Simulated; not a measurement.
# Bi4Mg4Ba2, PBE: a self-consistent calculation at fixed positions

Program: an electronic-structure code (development build), plane waves with its own PAW datasets. The cell is strained, with displaced atoms. It was generated, and needn't be a real material.

## Input

Lengths are in Å, energies in eV and positions fractional. Keys for the starting density, mixing and convergence are left out.

```yaml
crystal:
  lattice:
    - [7.274492, 4.203434, 0.005295]
    - [-2.42403, 4.202047, 0.001373]
    - [2.428548, 4.207337, 8.203279]
  atoms:
    - { symbol: Bi, position: [0.047218, 0.36851, 0.256583] }
    - { symbol: Bi, position: [0.544252, 0.856447, 0.258508] }
    - { symbol: Bi, position: [0.458081, 0.128653, 0.735096] }
    - { symbol: Bi, position: [0.961186, 0.626262, 0.732967] }
    - { symbol: Mg, position: [0.354505, 0.689333, 0.619265] }
    - { symbol: Mg, position: [0.849671, 0.18331, 0.623328] }
    - { symbol: Mg, position: [0.143634, 0.819659, 0.377014] }
    - { symbol: Mg, position: [0.634217, 0.30751, 0.379433] }
    - { symbol: Ba, position: [0.002133, 0.996563, 0.992925] }
    - { symbol: Ba, position: [0.509471, 0.509633, 0.988507] }
kpoints:
  mp_grid: { grid: [3, 4, 3], shift: [0.5, 0.0, 0.5] }
magnetization:
  spin_polarized: false
scf:
  occupations: { method: fermi_dirac }
  lower_state_search: "off"
hamiltonian:
  pseudopotentials: { kind: paw }
  xc: pbe
basis:
  ecutwfc: 420
```

## Result

- Free energy: -69186.6648 eV per cell, -6918.6665 eV per atom (its zero depends on the PAW datasets)
- Energy extrapolated to zero smearing: -69186.6629 eV per cell
- Valence electrons: 120
- k-points at the start of the run: 19
- Spin: not polarised

Electrons near each atom are the smooth valence density's integral over a sphere (radii in Å: Bi 1.40, Mg 1.40, Ba 1.40). The spheres may overlap, only waves up to 11 Å⁻¹ are summed, and the values aren't ionic charges.

| Atom | Electrons |
|---|---|
| Bi 1 | 13.01 |
| Bi 2 | 13.03 |
| Bi 3 | 13.05 |
| Bi 4 | 13.05 |
| Mg 5 | 8.86 |
| Mg 6 | 8.85 |
| Mg 7 | 8.85 |
| Mg 8 | 8.85 |
| Ba 9 | 7.37 |
| Ba 10 | 7.37 |

Long-wave Fourier components of the smooth valence density, as the integral over the cell of the density times exp(-iG·r), in electrons:

| h k l | d, Å | Re | Im |
|---|---|---|---|
| 0 0 1 | 8.200 | -14.3 | 0.79 |
| 1 0 1 | 7.481 | 0.04 | 0.55 |
| 1 0 0 | 7.474 | -0.62 | -0.31 |
| 0 1 1 | 4.653 | 0.16 | 0.50 |
| 0 1 0 | 4.651 | 0.10 | 0.82 |
| 1 0 2 | 4.585 | 0.06 | -0.52 |
| 1 0 -1 | 4.579 | 1.09 | 0.31 |
| 1 1 1 | 4.202 | -25.5 | -1.29 |
| 2 0 1 | 4.201 | -29.9 | -0.93 |
| 1 -1 0 | 4.200 | -23.7 | 0.32 |
| 0 0 2 | 4.100 | -29.5 | -0.93 |
| 1 1 2 | 3.742 | 38.4 | 2.75 |
| 2 0 2 | 3.741 | 8.93 | 1.59 |
| 1 -1 1 | 3.738 | 37.7 | -0.66 |

This state isn't known to be the ground state.
